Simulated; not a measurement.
# K2OsCl6, BLYP: a self-consistent calculation at fixed positions

Program: an electronic-structure code (development build), plane waves with its own PAW datasets. The cell is a slab in vacuum. It was generated, and needn't be a real material.

## Input

Lengths are in Å, energies in eV and positions fractional. Keys for the starting density, mixing and convergence are left out.

```yaml
crystal:
  lattice:
    - [7.041738, 0.0, 0.0]
    - [-3.41076, 5.755775, 0.0]
    - [0.0, 0.0, 17.861974]
  atoms:
    - { symbol: K, position: [0.496741, 0.490256, 0.228282] }
    - { symbol: K, position: [0.168246, 0.841514, 0.073288] }
    - { symbol: Os, position: [0.836177, 0.162212, 0.151419] }
    - { symbol: Cl, position: [0.969387, 0.469253, 0.224127] }
    - { symbol: Cl, position: [0.97882, 0.987191, 0.223437] }
    - { symbol: Cl, position: [0.672685, 0.845065, 0.080741] }
    - { symbol: Cl, position: [0.670716, 0.322645, 0.077866] }
    - { symbol: Cl, position: [0.144037, 0.31167, 0.075358] }
    - { symbol: Cl, position: [0.5069, 0.995514, 0.226141] }
kpoints:
  mp_grid: { grid: [3, 3, 1], shift: [0.0, 0.0, 0.0] }
magnetization:
  spin_polarized: false
scf:
  occupations: { method: gaussian, width: 0.0178 }
  lower_state_search: "off"
hamiltonian:
  pseudopotentials: { kind: paw }
  xc: blyp
basis:
  ecutwfc: 420
```

## Result

- Free energy: -21013.7850 eV per cell, -2334.8650 eV per atom (its zero depends on the PAW datasets)
- Energy extrapolated to zero smearing: -21013.7824 eV per cell
- Valence electrons: 76
- k-points at the start of the run: 5
- Spin: not polarised

Electrons near each atom are the smooth valence density's integral over a sphere (radii in Å: K 1.40, Os 1.40, Cl 1.28). The spheres may overlap, only waves up to 11 Å⁻¹ are summed, and the values aren't ionic charges.

| Atom | Electrons |
|---|---|
| K 1 | 7.79 |
| K 2 | 7.79 |
| Os 3 | 15.13 |
| Cl 4 | 6.34 |
| Cl 5 | 6.29 |
| Cl 6 | 6.33 |
| Cl 7 | 6.26 |
| Cl 8 | 6.28 |
| Cl 9 | 6.24 |

Long-wave Fourier components of the smooth valence density, as the integral over the cell of the density times exp(-iG·r), in electrons:

| h k l | d, Å | Re | Im |
|---|---|---|---|
| 0 0 1 | 17.862 | 39.6 | -55.5 |
| 0 0 2 | 8.931 | -15.4 | -45.1 |
| 1 0 0 | 6.058 | 7.05 | 13.1 |
| 1 -1 0 | 5.956 | -5.95 | 11.5 |
| 0 0 3 | 5.954 | -20.9 | -6.21 |
| 0 1 0 | 5.756 | 8.21 | -12.1 |
| 1 0 1 | 5.737 | 16.8 | 1.71 |
| 1 0 -1 | 5.737 | -5.73 | 10.8 |
| 1 -1 1 | 5.650 | 5.32 | 10.0 |
| 1 -1 -1 | 5.650 | -14.1 | 1.94 |
| 0 1 1 | 5.478 | -3.88 | -12.0 |
| 0 1 -1 | 5.478 | 15.8 | -0.94 |
| 1 0 2 | 5.013 | 11.4 | -13.4 |
| 1 0 -2 | 5.013 | -9.84 | 1.07 |

This state isn't known to be the ground state.
